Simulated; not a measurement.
# Cl6Cs2Ag2, PBE: a self-consistent calculation at fixed positions

Program: an electronic-structure code (development build), plane waves with its own PAW datasets. The cell matches entry 1509779 of the Crystallography Open Database, at 1.048 times its volume per atom.

## Input

Lengths are in Å, energies in eV and positions fractional. Keys for the starting density, mixing and convergence are left out.

```yaml
crystal:
  lattice:
    - [0.0, 7.335558, 0.0]
    - [7.335558, 0.0, 0.0]
    - [3.667779, 3.667779, -5.496869]
  atoms:
    - { symbol: Cl, position: [0.2164, 0.2164, 0.0] }
    - { symbol: Cl, position: [0.2164, 0.7836, 0.0] }
    - { symbol: Cl, position: [0.7836, 0.7836, 0.0] }
    - { symbol: Cl, position: [0.7836, 0.2164, 0.0] }
    - { symbol: Cs, position: [0.75, 0.25, 0.5] }
    - { symbol: Cs, position: [0.25, 0.75, 0.5] }
    - { symbol: Ag, position: [0.5, 0.5, 0.0] }
    - { symbol: Ag, position: [0.0, 0.0, 0.0] }
    - { symbol: Cl, position: [0.2904, 0.2904, 0.4192] }
    - { symbol: Cl, position: [0.7096, 0.7096, 0.5808] }
kpoints:
  mp_grid: { grid: [3, 3, 4], shift: [0.0, 0.0, 0.5] }
magnetization:
  spin_polarized: false
scf:
  occupations: { method: fermi_dirac }
  lower_state_search: "off"
hamiltonian:
  pseudopotentials: { kind: paw }
  xc: pbe
basis:
  ecutwfc: 420
```

## Result

- Free energy: -33010.1827 eV per cell, -3301.0183 eV per atom (its zero depends on the PAW datasets)
- Energy extrapolated to zero smearing: -33010.1755 eV per cell
- Valence electrons: 98
- k-points at the start of the run: 12
- Spin: not polarised

Electrons near each atom are the smooth valence density's integral over a sphere (radii in Å: Cl 1.28, Cs 1.40, Ag 1.40). The spheres may overlap, only waves up to 11 Å⁻¹ are summed, and the values aren't ionic charges.

| Atom | Electrons |
|---|---|
| Cl 1 | 6.25 |
| Cl 2 | 6.25 |
| Cl 3 | 6.25 |
| Cl 4 | 6.25 |
| Cs 5 | 6.68 |
| Cs 6 | 6.68 |
| Ag 7 | 18.07 |
| Ag 8 | 18.46 |
| Cl 9 | 6.25 |
| Cl 10 | 6.25 |

Long-wave Fourier components of the smooth valence density, as its integral over the cell times exp(-iG·r), in electrons:

| h k l | d, Å | Re | Im |
|---|---|---|---|
| 0 1 0 | 6.102 | 1.91 | 0.00 |
| 1 0 0 | 6.102 | 1.91 | 0.00 |
| 0 1 1 | 6.102 | 1.91 | 0.00 |
| 1 0 1 | 6.102 | 1.91 | 0.00 |
| 0 0 1 | 5.497 | 33.4 | 0.00 |
| 1 1 1 | 5.187 | 32.8 | 0.00 |
| 1 -1 0 | 5.187 | 32.8 | 0.00 |
| 1 1 0 | 3.773 | 30.1 | 0.00 |
| 1 -1 1 | 3.773 | 30.1 | 0.00 |
| 1 -1 -1 | 3.773 | 30.1 | 0.00 |
| 1 1 2 | 3.773 | 30.1 | 0.00 |
| 0 2 1 | 3.668 | 29.4 | 0.00 |
| 2 0 1 | 3.668 | 29.4 | 0.00 |
| 0 1 -1 | 3.278 | 8.72 | 0.00 |

This state isn't known to be the ground state.
